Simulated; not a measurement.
# Na4O8Cr2, PBE: a self-consistent calculation at fixed positions

Program: an electronic-structure code (development build), plane waves with its own PAW datasets. The cell matches entry 2107101 of the Crystallography Open Database, at 0.975 times its volume per atom.

## Input

Lengths are in Å, energies in eV and positions fractional. Keys for the starting density, mixing and convergence are left out.

```yaml
crystal:
  lattice:
    - [2.906812, 4.587328, 0.0]
    - [2.906812, -4.587328, 0.0]
    - [0.0, 0.0, -7.086036]
  atoms:
    - { symbol: Na, position: [0.1882, 0.8118, 0.75] }
    - { symbol: Na, position: [0.8118, 0.1882, 0.25] }
    - { symbol: O, position: [0.72758, 0.81244, 0.75] }
    - { symbol: O, position: [0.27242, 0.18756, 0.25] }
    - { symbol: O, position: [0.81244, 0.72758, 0.25] }
    - { symbol: O, position: [0.18756, 0.27242, 0.75] }
    - { symbol: O, position: [0.24929, 0.75071, 0.43598] }
    - { symbol: O, position: [0.75071, 0.24929, 0.93598] }
    - { symbol: O, position: [0.75071, 0.24929, 0.56402] }
    - { symbol: O, position: [0.24929, 0.75071, 0.06402] }
    - { symbol: Na, position: [0.5, 0.5, 0.0] }
    - { symbol: Na, position: [0.5, 0.5, 0.5] }
    - { symbol: Cr, position: [0.85361, 0.14639, 0.75] }
    - { symbol: Cr, position: [0.14639, 0.85361, 0.25] }
kpoints:
  mp_grid: { grid: [4, 4, 3], shift: [0.0, 0.0, 0.5] }
magnetization:
  spin_polarized: false
scf:
  occupations: { method: methfessel_paxton, width: 0.0789 }
  lower_state_search: "off"
hamiltonian:
  pseudopotentials: { kind: paw }
  xc: pbe
basis:
  ecutwfc: 420
```

## Result

- Free energy: -17248.2495 eV per cell, -1232.0178 eV per atom (its zero depends on the PAW datasets)
- Energy extrapolated to zero smearing: -17248.2495 eV per cell
- Valence electrons: 112
- k-points at the start of the run: 14
- Spin: not polarised

Electrons near each atom are the smooth valence density's integral over a sphere (radii in Å: Na 1.40, O 0.95, Cr 1.40). The spheres may overlap, only waves up to 11 Å⁻¹ are summed, and the values aren't ionic charges.

| Atom | Electrons |
|---|---|
| Na 1 | 8.31 |
| Na 2 | 8.31 |
| O 3 | 5.72 |
| O 4 | 5.72 |
| O 5 | 5.72 |
| O 6 | 5.72 |
| O 7 | 5.73 |
| O 8 | 5.73 |
| O 9 | 5.73 |
| O 10 | 5.73 |
| Na 11 | 8.39 |
| Na 12 | 8.39 |
| Cr 13 | 17.15 |
| Cr 14 | 17.15 |

Long-wave Fourier components of the smooth valence density, as its integral over the cell times exp(-iG·r), in electrons:

| h k l | d, Å | Re | Im |
|---|---|---|---|
| 0 1 0 | 4.911 | 7.04 | 0.00 |
| 1 0 0 | 4.911 | 7.04 | 0.00 |
| 1 -1 0 | 4.587 | -4.51 | 0.00 |
| 0 1 1 | 4.036 | 12.2 | 0.00 |
| 0 1 -1 | 4.036 | -12.2 | 0.00 |
| 1 0 1 | 4.036 | -12.2 | 0.00 |
| 1 0 -1 | 4.036 | 12.2 | 0.00 |
| 1 -1 1 | 3.851 | -20.5 | 0.00 |
| 1 -1 -1 | 3.851 | 20.5 | 0.00 |
| 0 0 2 | 3.543 | -26.1 | 0.00 |
| 1 1 0 | 2.907 | 44.7 | 0.00 |
| 0 1 2 | 2.873 | -30.9 | 0.00 |
| 0 1 -2 | 2.873 | -30.9 | 0.00 |
| 1 0 2 | 2.873 | -30.9 | 0.00 |

This state isn't known to be the ground state.
